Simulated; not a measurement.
# ScGa, a composed functional: a self-consistent calculation at fixed positions

Program: an electronic-structure code (development build), plane waves with its own PAW datasets. The cell is a known structure type with other elements put in, then strained and with its atoms displaced. It was generated, and needn't be a real material.

## Input

Lengths are in Å, energies in eV and positions fractional. Keys for the starting density, mixing and convergence are left out.

```yaml
crystal:
  lattice:
    - [-0.004507, 2.730739, 2.731883]
    - [2.765294, -0.034877, 2.762253]
    - [2.747036, 2.742851, -0.016619]
  atoms:
    - { symbol: Sc, position: [0.97031, 0.008637, 0.914027] }
    - { symbol: Ga, position: [0.551668, 0.466659, 0.527847] }
kpoints:
  mp_grid: { grid: [3, 3, 3], shift: [0, 0, 0] }
magnetization:
  spin_polarized: false
scf:
  occupations: { method: fermi_dirac, width: 0.0906 }
hamiltonian:
  pseudopotentials: { kind: paw }
  xc:
    exchange: pbe
    correlation: pbe
    exx: { coeff: 0.236, omega: 0.1 }
basis:
  ecutwfc: 420
```

## Result

The hybrid ran on the mesh above. Its free energy and density were then corrected to a 6×6×6 mesh, by adding the change that a PBE run showed between the two meshes.

- Free energy: -5918.6326 eV per cell, -2959.3163 eV per atom (its zero depends on the PAW datasets)
- Valence electrons: 24
- k-points at the start of the run: 14
- Spin: not polarised

Electrons near each atom are the smooth valence density's integral over a sphere (radii in Å: Sc 1.40, Ga 1.40). The spheres may overlap, only waves up to 11 Å⁻¹ are summed, and the values aren't ionic charges.

| Atom | Electrons |
|---|---|
| Sc 1 | 9.63 |
| Ga 2 | 12.26 |

Long-wave Fourier components of the smooth valence density, as its integral over the cell times exp(-iG·r), in electrons:

| h k l | d, Å | Re | Im |
|---|---|---|---|
| 0 1 0 | 3.215 | -2.59 | -2.34 |
| 0 0 1 | 3.186 | -3.60 | 5.06 |
| 1 0 0 | 3.168 | -2.44 | 4.23 |
| 1 1 1 | 3.161 | -3.86 | 6.80 |
| 0 1 1 | 2.758 | 13.7 | 2.96 |
| 1 1 0 | 2.755 | 14.3 | -0.24 |
| 1 0 1 | 2.754 | 11.8 | -0.42 |
| 0 1 -1 | 1.964 | 9.60 | 0.33 |
| 1 -1 0 | 1.957 | 9.62 | -2.52 |
| 1 2 1 | 1.954 | 10.1 | 1.81 |
| 1 0 -1 | 1.944 | 10.4 | -2.40 |
| 1 1 2 | 1.941 | 7.42 | 0.62 |
| 2 1 1 | 1.931 | 8.07 | -0.94 |
| 1 -1 1 | 1.673 | -2.30 | 5.98 |

This state isn't known to be the ground state.
